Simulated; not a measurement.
# Ga14Rb2, a composed functional: a self-consistent calculation at fixed positions

Program: an electronic-structure code (development build), plane waves with its own PAW datasets. The cell is a known structure type with other elements put in, at an estimated volume, with no exact symmetry. It was generated, and needn't be a real material.

## Input

Lengths are in Å, energies in eV and positions fractional. Keys for the starting density, mixing and convergence are left out.

```yaml
crystal:
  lattice:
    - [5.77796348, 3.33041887, 0.02657778]
    - [5.76218442, -3.30309972, -0.00290171]
    - [-1.94339379, -3.36380652, -9.59961098]
  atoms:
    - { symbol: Ga, position: [0.742964, 0.172298, 0.548824] }
    - { symbol: Ga, position: [0.267692, 0.822836, 0.418604] }
    - { symbol: Ga, position: [0.581133, 0.466349, 0.157563] }
    - { symbol: Ga, position: [0.398607, 0.565825, 0.876464] }
    - { symbol: Ga, position: [0.448916, 0.239174, 0.262506] }
    - { symbol: Ga, position: [0.537563, 0.761024, 0.740104] }
    - { symbol: Ga, position: [0.489047, 0.265064, 0.745413] }
    - { symbol: Ga, position: [0.071928, 0.250554, 0.270825] }
    - { symbol: Ga, position: [0.437247, 0.796086, 0.256123] }
    - { symbol: Ga, position: [0.986133, 0.742527, 0.735046] }
    - { symbol: Rb, position: [0.016422, 0.21831, 0.912947] }
    - { symbol: Rb, position: [0.874474, 0.812681, 0.094471] }
    - { symbol: Ga, position: [0.83513, 0.830642, 0.438885] }
    - { symbol: Ga, position: [0.777201, 0.570516, 0.569738] }
    - { symbol: Ga, position: [0.130634, 0.17912, 0.556232] }
    - { symbol: Ga, position: [0.24264, 0.441023, 0.441075] }
kpoints:
  mp_grid: { grid: [4, 3, 2], shift: [0.5, 0.0, 0.0] }
magnetization:
  spin_polarized: false
scf:
  occupations: { method: fermi_dirac }
  lower_state_search: "off"
hamiltonian:
  pseudopotentials: { kind: paw }
  xc:
    exchange: { pbe: { weight: 1.0, kappa: 0.972, mu: 0.1858 } }
    correlation: pbesol
basis:
  ecutwfc: 420
```

## Result

- Free energy: -59357.4265 eV per cell, -3709.8392 eV per atom (its zero depends on the PAW datasets)
- Energy extrapolated to zero smearing: -59357.3816 eV per cell
- Valence electrons: 200
- k-points at the start of the run: 12
- Spin: not polarised

Electrons near each atom are the smooth valence density's integral over a sphere (radii in Å: Ga 1.40, Rb 1.40). The spheres may overlap, only waves up to 11 Å⁻¹ are summed, and the values aren't ionic charges.

| Atom | Electrons |
|---|---|
| Ga 1 | 12.07 |
| Ga 2 | 12.16 |
| Ga 3 | 12.13 |
| Ga 4 | 12.23 |
| Ga 5 | 12.09 |
| Ga 6 | 11.90 |
| Ga 7 | 11.90 |
| Ga 8 | 12.12 |
| Ga 9 | 12.16 |
| Ga 10 | 12.05 |
| Rb 11 | 7.50 |
| Rb 12 | 7.47 |
| Ga 13 | 12.15 |
| Ga 14 | 12.18 |
| Ga 15 | 12.08 |
| Ga 16 | 12.17 |

Long-wave Fourier components of the smooth valence density, as the integral over the cell of the density times exp(-iG·r), in electrons:

| h k l | d, Å | Re | Im |
|---|---|---|---|
| 0 0 1 | 9.581 | -44.8 | -3.84 |
| 1 0 -1 | 5.660 | -1.19 | -3.69 |
| 1 1 0 | 5.654 | 5.70 | -0.58 |
| 0 1 0 | 5.622 | -14.8 | 1.97 |
| 1 1 -1 | 5.361 | 25.5 | -2.77 |
| 0 1 1 | 5.341 | -20.1 | -2.76 |
| 1 0 0 | 5.332 | -15.7 | -5.80 |
| 0 0 2 | 4.790 | -18.1 | 4.56 |
| 1 0 -2 | 4.516 | 1.73 | 12.6 |
| 1 1 1 | 4.492 | 4.87 | 0.69 |
| 0 1 -1 | 4.471 | -0.64 | 7.33 |
| 1 1 -2 | 4.079 | 15.5 | -3.49 |
| 0 1 2 | 4.074 | -7.63 | -1.07 |
| 1 0 1 | 4.051 | -29.0 | 4.23 |

This state isn't known to be the ground state.
